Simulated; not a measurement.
# Na4Tl2Ge2, PBE: a self-consistent calculation at fixed positions

Program: an electronic-structure code (development build), plane waves with its own PAW datasets. The cell is a known structure type with other elements put in, then strained and with its atoms displaced. It was generated, and needn't be a real material.

## Input

Lengths are in Å, energies in eV and positions fractional. Keys for the starting density, mixing and convergence are left out.

```yaml
crystal:
  lattice:
    - [4.572852, 3.78046, -0.011084]
    - [4.577925, -3.786519, -0.013383]
    - [0.01556, -0.001746, -5.79849]
  atoms:
    - { symbol: Na, position: [0.715456, 0.965922, 0.717332] }
    - { symbol: Na, position: [0.302052, 0.051172, 0.205691] }
    - { symbol: Na, position: [0.983549, 0.697863, 0.321754] }
    - { symbol: Na, position: [0.004142, 0.292934, 0.80814] }
    - { symbol: Tl, position: [0.474634, 0.516162, 0.964703] }
    - { symbol: Tl, position: [0.555299, 0.505061, 0.478949] }
    - { symbol: Ge, position: [0.218905, 0.759817, 0.773379] }
    - { symbol: Ge, position: [0.797022, 0.186755, 0.226528] }
kpoints:
  mp_grid: { grid: [3, 3, 3], shift: [0.0, 0.0, 0.0] }
magnetization:
  spin_polarized: false
scf:
  occupations: { method: fermi_dirac }
  lower_state_search: "off"
hamiltonian:
  pseudopotentials: { kind: paw }
  xc: pbe
basis:
  ecutwfc: 420
```

## Result

- Free energy: -37422.1055 eV per cell, -4677.7632 eV per atom (its zero depends on the PAW datasets)
- Energy extrapolated to zero smearing: -37422.0731 eV per cell
- Valence electrons: 90
- k-points at the start of the run: 14
- Spin: not polarised

Electrons near each atom are the smooth valence density's integral over a sphere (radii in Å: Na 1.40, Tl 1.40, Ge 1.40). The spheres may overlap, only waves up to 11 Å⁻¹ are summed, and the values aren't ionic charges.

| Atom | Electrons |
|---|---|
| Na 1 | 8.28 |
| Na 2 | 8.29 |
| Na 3 | 8.29 |
| Na 4 | 8.31 |
| Tl 5 | 11.61 |
| Tl 6 | 11.44 |
| Ge 7 | 13.18 |
| Ge 8 | 12.84 |

Long-wave Fourier components of the smooth valence density, as its integral over the cell times exp(-iG·r), in electrons:

| h k l | d, Å | Re | Im |
|---|---|---|---|
| 0 1 0 | 5.835 | -5.01 | 1.44 |
| 1 0 0 | 5.828 | -2.85 | 2.57 |
| 0 0 1 | 5.798 | 3.45 | 1.33 |
| 1 1 0 | 4.575 | 28.7 | 0.22 |
| 0 1 1 | 4.121 | -10.7 | -9.68 |
| 1 0 1 | 4.117 | 9.17 | -9.19 |
| 0 1 -1 | 4.105 | 14.2 | -2.06 |
| 1 0 -1 | 4.104 | -9.78 | -7.38 |
| 1 -1 0 | 3.784 | -6.08 | 3.71 |
| 1 1 1 | 3.601 | 3.07 | -1.51 |
| 1 1 -1 | 3.583 | 3.96 | -7.01 |
| 1 -1 -1 | 3.170 | 14.6 | 8.12 |
| 1 -1 1 | 3.168 | -19.6 | 5.14 |
| 0 2 0 | 2.918 | -2.48 | -9.21 |

This state isn't known to be the ground state.
